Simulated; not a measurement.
# Tl, r2SCAN: a self-consistent calculation at fixed positions

Program: an electronic-structure code (development build), plane waves with its own PAW datasets. The system is an isolated atom, molecule or cluster in a periodic box.

## Input

Lengths are in Å, energies in eV and positions fractional. Keys for the starting density, mixing and convergence are left out.

```yaml
crystal:
  lattice:
    - [9.349402, 0.0, 0.0]
    - [0.0, 9.349402, 0.0]
    - [0.0, 0.0, 9.349402]
  atoms:
    - { symbol: Tl, position: [0.5, 0.5, 0.5], spin: 1.0 }
kpoints:
  mp_grid: { grid: [1, 1, 1], shift: [0.0, 0.0, 0.0] }
magnetization:
  spin_polarized: true
scf:
  occupations: { method: gaussian, width: 0.0161 }
hamiltonian:
  pseudopotentials: { kind: paw }
  xc: r2scan
basis:
  ecutwfc: 500
```

## Result

- Free energy: -11456.4890 eV per cell, -11456.4890 eV per atom (its zero depends on the PAW datasets)
- Energy extrapolated to zero smearing: -11456.4890 eV per cell
- Valence electrons: 13
- k-points at the start of the run: 1 (the crystal's symmetry wasn't imposed)
- Spin: collinear
- Total spin moment of the cell: about -1.0 μB

Electrons near each atom are the smooth valence density's integral over a sphere (radii in Å: Tl 1.40). The spheres may overlap, only waves up to 11 Å⁻¹ are summed, and the values aren't ionic charges. The spin moments are the program's own, from other spheres that don't overlap.

| Atom | Electrons | Spin moment, μB |
|---|---|---|
| Tl 1 | 11.15 | -0.99 |

Long-wave Fourier components of the smooth valence density, as its integral over the cell times exp(-iG·r), in electrons:

| h k l | d, Å | Re | Im |
|---|---|---|---|
| 0 0 1 | 9.349 | -12.0 | 0.00 |
| 0 1 0 | 9.349 | -12.0 | 0.00 |
| 1 0 0 | 9.349 | -12.0 | 0.00 |
| 0 1 1 | 6.611 | 11.0 | 0.00 |
| 0 1 -1 | 6.611 | 11.3 | 0.00 |
| 1 0 1 | 6.611 | 11.0 | 0.00 |
| 1 0 -1 | 6.611 | 11.3 | 0.00 |
| 1 1 0 | 6.611 | 11.0 | 0.00 |
| 1 -1 0 | 6.611 | 11.3 | 0.00 |
| 1 1 1 | 5.398 | -9.96 | 0.00 |
| 1 1 -1 | 5.398 | -10.5 | 0.00 |
| 1 -1 1 | 5.398 | -10.5 | 0.00 |
| 1 -1 -1 | 5.398 | -10.5 | 0.00 |
| 0 0 2 | 4.675 | 9.70 | 0.00 |

This state isn't known to be the ground state.
